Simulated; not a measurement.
# Fe2Pd4H2, a composed functional: a self-consistent calculation at fixed positions

Program: an electronic-structure code (development build), plane waves with its own PAW datasets. The cell is a known structure type with other elements put in, at an estimated volume. It was generated, and needn't be a real material.

## Input

Lengths are in Å, energies in eV and positions fractional. Keys for the starting density, mixing and convergence are left out.

```yaml
crystal:
  lattice:
    - [3.473827, 0.0, 0.0]
    - [1.736914, -7.089097, 0.0]
    - [0.0, 0.0, -4.385848]
  atoms:
    - { symbol: Fe, position: [0.686, 0.628, 0.75] }
    - { symbol: Fe, position: [0.314, 0.372, 0.25] }
    - { symbol: Pd, position: [0.2852, 0.4296, 0.7074] }
    - { symbol: Pd, position: [0.7148, 0.5704, 0.2074] }
    - { symbol: Pd, position: [0.0738, 0.8524, 0.7098] }
    - { symbol: Pd, position: [0.9262, 0.1476, 0.2098] }
    - { symbol: H, position: [0.005434, 0.989131, 0.59239] }
    - { symbol: H, position: [0.994566, 0.010869, 0.09239] }
kpoints:
  mp_grid: { grid: [5, 3, 4], shift: [0.5, 0.5, 0.5] }
magnetization:
  spin_polarized: false
scf:
  occupations: { method: fermi_dirac, width: 0.1449 }
  lower_state_search: "off"
hamiltonian:
  pseudopotentials: { kind: paw }
  xc: { exchange: { rpbe: 0.81, rpw86: 0.19 }, correlation: lda }
basis:
  ecutwfc: 420
```

## Result

- Free energy: -37208.9158 eV per cell, -4651.1145 eV per atom (its zero depends on the PAW datasets)
- Energy extrapolated to zero smearing: -37208.6123 eV per cell
- Valence electrons: 106
- k-points at the start of the run: 16
- Spin: not polarised

Electrons near each atom are the smooth valence density's integral over a sphere (radii in Å: Fe 1.40, Pd 1.40, H 0.66). The spheres may overlap, only waves up to 11 Å⁻¹ are summed, and the values aren't ionic charges.

| Atom | Electrons |
|---|---|
| Fe 1 | 16.90 |
| Fe 2 | 16.90 |
| Pd 3 | 17.91 |
| Pd 4 | 17.91 |
| Pd 5 | 17.88 |
| Pd 6 | 17.88 |
| H 7 | 1.61 |
| H 8 | 1.61 |

Long-wave Fourier components of the smooth valence density, as its integral over the cell times exp(-iG·r), in electrons:

| h k l | d, Å | Re | Im |
|---|---|---|---|
| 0 1 0 | 7.089 | -28.9 | 0.00 |
| 0 1 1 | 3.730 | -28.2 | -2.49 |
| 0 1 -1 | 3.730 | 28.2 | -2.49 |
| 0 2 0 | 3.545 | 9.89 | 0.00 |
| 1 0 0 | 3.374 | 9.04 | 0.00 |
| 1 1 0 | 3.374 | 9.04 | 0.00 |
| 1 2 0 | 2.799 | 39.4 | 0.00 |
| 1 -1 0 | 2.799 | 39.4 | 0.00 |
| 0 2 1 | 2.757 | -14.6 | -9.81 |
| 0 2 -1 | 2.757 | 14.6 | -9.81 |
| 1 0 1 | 2.674 | 9.25 | 7.90 |
| 1 0 -1 | 2.674 | -9.25 | 7.90 |
| 1 1 1 | 2.674 | -9.25 | -7.90 |
| 1 1 -1 | 2.674 | 9.25 | -7.90 |

This state isn't known to be the ground state.
